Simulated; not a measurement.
# Cl4Be2, Hartree-Fock: a self-consistent calculation at fixed positions

Program: an electronic-structure code (development build), plane waves with its own PAW datasets. The cell matches entry 1526848 of the Crystallography Open Database, at 0.975 times its volume per atom.

## Input

Lengths are in Å, energies in eV and positions fractional. Keys for the starting density, mixing and convergence are left out.

```yaml
crystal:
  lattice:
    - [0.0, 0.0, 5.182196]
    - [5.239699, 0.0, 0.0]
    - [2.619849, 4.861469, -2.591098]
  atoms:
    - { symbol: Cl, position: [0.11171, 0.09529, 0.22342] }
    - { symbol: Cl, position: [0.88829, 0.90471, 0.77658] }
    - { symbol: Cl, position: [0.38829, 0.31871, 0.77658] }
    - { symbol: Cl, position: [0.61171, 0.68129, 0.22342] }
    - { symbol: Be, position: [0.25, 0.0, 0.0] }
    - { symbol: Be, position: [0.75, 0.0, 0.0] }
kpoints:
  mp_grid: { grid: [3, 2, 2], shift: [0, 0, 0] }
magnetization:
  spin_polarized: false
scf:
  occupations: { method: fermi_dirac, width: 0.0292 }
hamiltonian:
  pseudopotentials: { kind: paw }
  xc: hf
basis:
  ecutwfc: 420
```

## Result

The hybrid ran on the mesh above. Its free energy and density were then corrected to a 4×4×4 mesh, by adding the change that a PBE run showed between the two meshes.

- Free energy: -4449.7400 eV per cell, -741.6233 eV per atom (its zero depends on the PAW datasets)
- Valence electrons: 32
- k-points at the start of the run: 6
- Spin: not polarised

Electrons near each atom are the smooth valence density's integral over a sphere (radii in Å: Cl 1.28, Be 1.31). The spheres may overlap, only waves up to 11 Å⁻¹ are summed, and the values aren't ionic charges.

| Atom | Electrons |
|---|---|
| Cl 1 | 6.38 |
| Cl 2 | 6.38 |
| Cl 3 | 6.38 |
| Cl 4 | 6.38 |
| Be 5 | 2.68 |
| Be 6 | 2.68 |

Long-wave Fourier components of the smooth valence density, as its integral over the cell times exp(-iG·r), in electrons:

| h k l | d, Å | Re | Im |
|---|---|---|---|
| 0 0 1 | 4.862 | 5.81 | 0.00 |
| 0 1 1 | 4.613 | 6.30 | 0.00 |
| 0 1 0 | 4.613 | 6.30 | 0.00 |
| 1 1 1 | 2.936 | -13.0 | 0.00 |
| 1 1 -1 | 2.936 | 13.0 | 0.00 |
| 1 -1 0 | 2.936 | 13.0 | 0.00 |
| 1 -1 -2 | 2.936 | -13.0 | 0.00 |
| 0 1 2 | 2.756 | -1.07 | 0.00 |
| 0 1 -1 | 2.756 | -1.07 | 0.00 |
| 0 2 1 | 2.620 | -8.74 | 0.00 |
| 2 0 -1 | 2.591 | 10.6 | 0.00 |
| 0 0 2 | 2.431 | -8.42 | 0.00 |
| 0 2 2 | 2.306 | -1.01 | 0.00 |
| 0 2 0 | 2.306 | -1.01 | 0.00 |

This state isn't known to be the ground state.
